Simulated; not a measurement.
# HoNi, a composed functional: a self-consistent calculation at fixed positions

Program: an electronic-structure code (development build), plane waves with its own PAW datasets. The system is an isolated atom, molecule or cluster in a periodic box.

## Input

Lengths are in Å, energies in eV and positions fractional. Keys for the starting density, mixing and convergence are left out.

```yaml
crystal:
  lattice:
    - [11.123643, 0.0, 0.0]
    - [0.0, 11.871003, 0.0]
    - [0.0, 0.0, 11.148226]
  atoms:
    - { symbol: Ho, position: [0.752717, 0.894369, 0.562242] }
    - { symbol: Ni, position: [0.938183, 0.112715, 0.366379] }
kpoints:
  mp_grid: { grid: [1, 1, 1], shift: [0.0, 0.0, 0.0] }
magnetization:
  spin_polarized: false
scf:
  occupations: { method: fermi_dirac }
  lower_state_search: standard
hamiltonian:
  pseudopotentials: { kind: paw }
  xc: { exchange: r2scan, correlation: pbe }
basis:
  ecutwfc: 500
```

## Result

- Free energy: -17162.5223 eV per cell, -8581.2611 eV per atom (its zero depends on the PAW datasets)
- Energy extrapolated to zero smearing: -17162.1172 eV per cell
- Valence electrons: 39
- k-points at the start of the run: 1
- Spin: not polarised

Electrons near each atom are the smooth valence density's integral over a sphere (radii in Å: Ho 1.40, Ni 1.38). The spheres may overlap, only waves up to 11 Å⁻¹ are summed, and the values aren't ionic charges.

| Atom | Electrons |
|---|---|
| Ho 1 | 18.73 |
| Ni 2 | 16.88 |

Long-wave Fourier components of the smooth valence density, as its integral over the cell times exp(-iG·r), in electrons:

| h k l | d, Å | Re | Im |
|---|---|---|---|
| 0 1 0 | 11.871 | 29.3 | 0.77 |
| 0 0 1 | 11.148 | -30.2 | -5.60 |
| 1 0 0 | 11.124 | 16.7 | 26.6 |
| 0 1 1 | 8.127 | -35.7 | -7.44 |
| 0 1 -1 | 8.127 | -9.93 | 0.71 |
| 1 1 0 | 8.117 | 4.97 | 9.90 |
| 1 -1 0 | 8.117 | 20.0 | 30.3 |
| 1 0 1 | 7.874 | -13.4 | -33.8 |
| 1 0 -1 | 7.874 | -8.64 | -10.3 |
| 1 1 1 | 6.562 | -9.98 | -26.3 |
| 1 1 -1 | 6.562 | 8.90 | 6.13 |
| 1 -1 1 | 6.562 | -10.2 | -24.7 |
| 1 -1 -1 | 6.562 | -21.6 | -22.0 |
| 0 2 0 | 5.936 | 7.00 | 1.05 |

This state isn't known to be the ground state.
